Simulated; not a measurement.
# O8B4Li4, PBE: a self-consistent calculation at fixed positions

Program: an electronic-structure code (development build), plane waves with its own PAW datasets. The cell is strained, with displaced atoms. It was generated, and needn't be a real material.

## Input

Lengths are in Å, energies in eV and positions fractional. Keys for the starting density, mixing and convergence are left out.

```yaml
crystal:
  lattice:
    - [5.93836, 0.056549, -0.051432]
    - [0.042117, 4.697945, 0.084577]
    - [-2.836204, 0.087063, 5.66473]
  atoms:
    - { symbol: O, position: [0.080271, 0.360459, 0.263512] }
    - { symbol: O, position: [0.896085, 0.86455, 0.226658] }
    - { symbol: O, position: [0.91228, 0.645254, 0.74766] }
    - { symbol: O, position: [0.093916, 0.147195, 0.768618] }
    - { symbol: B, position: [0.120874, 0.665909, 0.269897] }
    - { symbol: B, position: [0.865301, 0.184405, 0.227864] }
    - { symbol: B, position: [0.879539, 0.332449, 0.717124] }
    - { symbol: B, position: [0.113442, 0.835418, 0.778458] }
    - { symbol: O, position: [0.344283, 0.775953, 0.311518] }
    - { symbol: O, position: [0.647186, 0.270666, 0.190225] }
    - { symbol: O, position: [0.630905, 0.222189, 0.680079] }
    - { symbol: O, position: [0.352485, 0.728106, 0.825429] }
    - { symbol: Li, position: [0.424763, 0.212888, 0.347732] }
    - { symbol: Li, position: [0.575634, 0.713148, 0.167873] }
    - { symbol: Li, position: [0.556664, 0.785401, 0.64924] }
    - { symbol: Li, position: [0.426593, 0.290901, 0.841067] }
kpoints:
  mp_grid: { grid: [4, 4, 3], shift: [0.0, 0.0, 0.0] }
magnetization:
  spin_polarized: false
scf:
  occupations: { method: fermi_dirac }
  lower_state_search: "off"
hamiltonian:
  pseudopotentials: { kind: paw }
  xc: pbe
basis:
  ecutwfc: 420
```

## Result

- Free energy: -5998.5743 eV per cell, -374.9109 eV per atom (its zero depends on the PAW datasets)
- Energy extrapolated to zero smearing: -5998.5743 eV per cell
- Valence electrons: 72
- k-points at the start of the run: 26
- Spin: not polarised

Electrons near each atom are the smooth valence density's integral over a sphere (radii in Å: O 0.95, B 1.15, Li 1.40). The spheres may overlap, only waves up to 11 Å⁻¹ are summed, and the values aren't ionic charges.

| Atom | Electrons |
|---|---|
| O 1 | 5.92 |
| O 2 | 5.85 |
| O 3 | 5.90 |
| O 4 | 5.93 |
| B 5 | 4.58 |
| B 6 | 5.03 |
| B 7 | 4.20 |
| B 8 | 4.59 |
| O 9 | 5.89 |
| O 10 | 5.97 |
| O 11 | 5.76 |
| O 12 | 5.84 |
| Li 13 | 3.52 |
| Li 14 | 3.51 |
| Li 15 | 3.42 |
| Li 16 | 3.49 |

Long-wave Fourier components of the smooth valence density, as the integral over the cell of the density times exp(-iG·r), in electrons:

| h k l | d, Å | Re | Im |
|---|---|---|---|
| 0 0 1 | 5.637 | 0.70 | -0.49 |
| 1 0 0 | 5.285 | 2.02 | -0.07 |
| 1 0 -1 | 5.222 | -0.26 | 0.13 |
| 0 1 0 | 4.695 | 0.22 | -0.17 |
| 0 1 1 | 3.678 | -0.71 | 1.07 |
| 1 1 0 | 3.570 | 6.88 | 0.48 |
| 0 1 -1 | 3.541 | -0.69 | 1.05 |
| 1 -1 -1 | 3.495 | -3.13 | -0.74 |
| 1 1 -1 | 3.488 | -2.17 | 0.62 |
| 1 -1 0 | 3.452 | -7.80 | -0.01 |
| 1 0 1 | 3.196 | 1.99 | -0.26 |
| 1 0 -2 | 3.155 | -25.2 | -1.11 |
| 2 0 -1 | 2.969 | -0.77 | -1.11 |
| 0 0 2 | 2.818 | -35.3 | 0.61 |

This state isn't known to be the ground state.
